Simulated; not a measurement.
# YbPb3, r2SCAN: a self-consistent calculation at fixed positions

Program: an electronic-structure code (development build), plane waves with its own PAW datasets. The cell is a known structure type with other elements put in, at an estimated volume. It was generated, and needn't be a real material.

## Input

Lengths are in Å, energies in eV and positions fractional. Keys for the starting density, mixing and convergence are left out.

```yaml
crystal:
  lattice:
    - [4.721332, 0.0, 0.0]
    - [0.0, 4.721332, 0.0]
    - [0.0, 0.0, 4.721332]
  atoms:
    - { symbol: Yb, position: [0.0, 0.0, 0.0] }
    - { symbol: Pb, position: [0.0, 0.5, 0.5] }
    - { symbol: Pb, position: [0.5, 0.0, 0.5] }
    - { symbol: Pb, position: [0.5, 0.5, 0.0] }
kpoints:
  mp_grid: { grid: [4, 4, 4], shift: [0.0, 0.0, 0.0] }
magnetization:
  spin_polarized: false
scf:
  occupations: { method: fermi_dirac }
  lower_state_search: standard
hamiltonian:
  pseudopotentials: { kind: paw }
  xc: r2scan
basis:
  ecutwfc: 500
```

## Result

- Free energy: -49569.8005 eV per cell, -12392.4501 eV per atom (its zero depends on the PAW datasets)
- Energy extrapolated to zero smearing: -49569.7532 eV per cell
- Valence electrons: 66
- k-points at the start of the run: 10
- Spin: not polarised

Electrons near each atom are the smooth valence density's integral over a sphere (radii in Å: Yb 1.40, Pb 1.40). The spheres may overlap, only waves up to 11 Å⁻¹ are summed, and the values aren't ionic charges.

| Atom | Electrons |
|---|---|
| Yb 1 | 22.05 |
| Pb 2 | 12.12 |
| Pb 3 | 12.12 |
| Pb 4 | 12.12 |

Long-wave Fourier components of the smooth valence density, as its integral over the cell times exp(-iG·r), in electrons:

| h k l | d, Å | Re | Im |
|---|---|---|---|
| 0 0 1 | 4.721 | 9.49 | 0.00 |
| 0 1 0 | 4.721 | 9.49 | 0.00 |
| 1 0 0 | 4.721 | 9.49 | 0.00 |
| 0 1 1 | 3.338 | 9.04 | 0.00 |
| 0 1 -1 | 3.338 | 9.04 | 0.00 |
| 1 0 1 | 3.338 | 9.04 | 0.00 |
| 1 0 -1 | 3.338 | 9.04 | 0.00 |
| 1 1 0 | 3.338 | 9.04 | 0.00 |
| 1 -1 0 | 3.338 | 9.04 | 0.00 |
| 1 1 1 | 2.726 | 35.6 | 0.00 |
| 1 1 -1 | 2.726 | 35.6 | 0.00 |
| 1 -1 1 | 2.726 | 35.6 | 0.00 |
| 1 -1 -1 | 2.726 | 35.6 | 0.00 |
| 0 0 2 | 2.361 | 30.6 | 0.00 |

This state isn't known to be the ground state.
